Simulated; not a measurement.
# Hg4Se4Cu4Cl4, a composed functional: a self-consistent calculation at fixed positions

Program: an electronic-structure code (development build), plane waves with its own PAW datasets. The cell is disordered. It was generated, and needn't be a real material.

## Input

Lengths are in Å, energies in eV and positions fractional. Keys for the starting density, mixing and convergence are left out.

```yaml
crystal:
  lattice:
    - [7.383832, -0.185567, -0.663065]
    - [-0.355072, 6.690078, 0.899656]
    - [-0.148168, 0.422536, 7.763301]
  atoms:
    - { symbol: Hg, position: [0.355664, 0.217275, 0.809984] }
    - { symbol: Hg, position: [0.519542, 0.334775, 0.154409] }
    - { symbol: Hg, position: [0.018996, 0.938536, 0.846421] }
    - { symbol: Hg, position: [0.140042, 0.490544, 0.077003] }
    - { symbol: Se, position: [0.489484, 0.724854, 0.25489] }
    - { symbol: Se, position: [0.705648, 0.985851, 0.028646] }
    - { symbol: Se, position: [0.193101, 0.983139, 0.192636] }
    - { symbol: Se, position: [0.986765, 0.57206, 0.688148] }
    - { symbol: Cu, position: [0.354272, 0.634406, 0.592649] }
    - { symbol: Cu, position: [0.894358, 0.648336, 0.303375] }
    - { symbol: Cu, position: [0.56159, 0.044539, 0.497212] }
    - { symbol: Cu, position: [0.898375, 0.190811, 0.306931] }
    - { symbol: Cl, position: [0.186302, 0.00887, 0.535464] }
    - { symbol: Cl, position: [0.37474, 0.796586, 0.90326] }
    - { symbol: Cl, position: [0.678846, 0.748121, 0.778144] }
    - { symbol: Cl, position: [0.718306, 0.36835, 0.862028] }
kpoints:
  mp_grid: { grid: [3, 3, 3], shift: [0.0, 0.0, 0.0] }
magnetization:
  spin_polarized: false
scf:
  occupations: { method: fermi_dirac, width: 0.0421 }
  lower_state_search: "off"
hamiltonian:
  pseudopotentials: { kind: paw }
  xc: { exchange: { slater: 0.13, rpbe: 0.87 }, correlation: pbe }
basis:
  ecutwfc: 420
```

## Result

- Free energy: -107697.8893 eV per cell, -6731.1181 eV per atom (its zero depends on the PAW datasets)
- Energy extrapolated to zero smearing: -107697.8662 eV per cell
- Valence electrons: 248
- k-points at the start of the run: 14
- Spin: not polarised

Electrons near each atom are the smooth valence density's integral over a sphere (radii in Å: Hg 1.40, Se 1.40, Cu 1.40, Cl 1.28). The spheres may overlap, only waves up to 11 Å⁻¹ are summed, and the values aren't ionic charges.

| Atom | Electrons |
|---|---|
| Hg 1 | 18.47 |
| Hg 2 | 18.47 |
| Hg 3 | 18.47 |
| Hg 4 | 18.48 |
| Se 5 | 14.73 |
| Se 6 | 14.71 |
| Se 7 | 14.71 |
| Se 8 | 14.70 |
| Cu 9 | 17.97 |
| Cu 10 | 17.93 |
| Cu 11 | 17.91 |
| Cu 12 | 17.95 |
| Cl 13 | 6.13 |
| Cl 14 | 6.24 |
| Cl 15 | 6.18 |
| Cl 16 | 6.15 |

Long-wave Fourier components of the smooth valence density, as its integral over the cell times exp(-iG·r), in electrons:

| h k l | d, Å | Re | Im |
|---|---|---|---|
| 0 0 1 | 7.604 | 16.5 | -17.7 |
| 1 0 0 | 7.353 | -3.34 | -12.0 |
| 0 1 0 | 6.623 | 11.5 | 9.47 |
| 1 0 -1 | 5.556 | -11.8 | -3.97 |
| 0 1 1 | 5.508 | -6.02 | -11.9 |
| 1 -1 0 | 5.102 | -12.5 | -2.28 |
| 1 0 1 | 5.051 | 27.3 | -4.93 |
| 1 1 0 | 4.758 | -2.83 | 21.0 |
| 1 -1 -1 | 4.705 | 11.0 | -15.2 |
| 0 1 -1 | 4.601 | 8.36 | -16.3 |
| 1 1 1 | 4.162 | -13.5 | 7.20 |
| 1 1 -1 | 3.916 | 19.5 | 26.8 |
| 1 -1 1 | 3.885 | 34.0 | 0.95 |
| 0 0 2 | 3.802 | -33.3 | -7.82 |

This state isn't known to be the ground state.
